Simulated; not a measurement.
# Hf2Bi2Na2, r2SCAN: a self-consistent calculation at fixed positions

Program: an electronic-structure code (development build), plane waves with its own PAW datasets. The cell is a known structure type with other elements put in, at an estimated volume. It was generated, and needn't be a real material.

## Input

Lengths are in Å, energies in eV and positions fractional. Keys for the starting density, mixing and convergence are left out.

```yaml
crystal:
  lattice:
    - [4.544225, 0.0, 0.0]
    - [0.0, 4.544225, 0.0]
    - [0.0, 0.0, 7.364559]
  atoms:
    - { symbol: Hf, position: [0.25, 0.25, 0.65] }
    - { symbol: Hf, position: [0.75, 0.75, 0.35] }
    - { symbol: Bi, position: [0.25, 0.25, 0.21] }
    - { symbol: Bi, position: [0.75, 0.75, 0.79] }
    - { symbol: Na, position: [0.75, 0.25, 0.0] }
    - { symbol: Na, position: [0.25, 0.75, 0.0] }
kpoints:
  mp_grid: { grid: [4, 4, 3], shift: [0.0, 0.0, 0.0] }
magnetization:
  spin_polarized: false
scf:
  occupations: { method: fermi_dirac }
  lower_state_search: "off"
hamiltonian:
  pseudopotentials: { kind: paw }
  xc: r2scan
basis:
  ecutwfc: 500
```

## Result

- Free energy: -59262.4936 eV per cell, -9877.0823 eV per atom (its zero depends on the PAW datasets)
- Energy extrapolated to zero smearing: -59262.4185 eV per cell
- Valence electrons: 100
- k-points at the start of the run: 12
- Spin: not polarised

Electrons near each atom are the smooth valence density's integral over a sphere (radii in Å: Hf 1.40, Bi 1.40, Na 1.40). The spheres may overlap, only waves up to 11 Å⁻¹ are summed, and the values aren't ionic charges.

| Atom | Electrons |
|---|---|
| Hf 1 | 23.57 |
| Hf 2 | 23.57 |
| Bi 3 | 13.03 |
| Bi 4 | 13.03 |
| Na 5 | 8.67 |
| Na 6 | 8.67 |

Long-wave Fourier components of the smooth valence density, as its integral over the cell times exp(-iG·r), in electrons:

| h k l | d, Å | Re | Im |
|---|---|---|---|
| 0 0 1 | 7.365 | -4.78 | 0.00 |
| 0 1 1 | 3.867 | 12.7 | 0.00 |
| 0 1 -1 | 3.867 | -12.7 | 0.00 |
| 1 0 1 | 3.867 | 12.7 | 0.00 |
| 1 0 -1 | 3.867 | -12.7 | 0.00 |
| 0 0 2 | 3.682 | -14.3 | 0.00 |
| 1 1 0 | 3.213 | -39.4 | 0.00 |
| 1 -1 0 | 3.213 | 39.4 | 0.00 |
| 1 1 1 | 2.945 | 29.3 | 0.00 |
| 1 1 -1 | 2.945 | 29.3 | 0.00 |
| 1 -1 1 | 2.945 | -29.3 | 0.00 |
| 1 -1 -1 | 2.945 | -29.3 | 0.00 |
| 0 1 2 | 2.861 | -39.0 | 0.00 |
| 0 1 -2 | 2.861 | 39.0 | 0.00 |

This state isn't known to be the ground state.
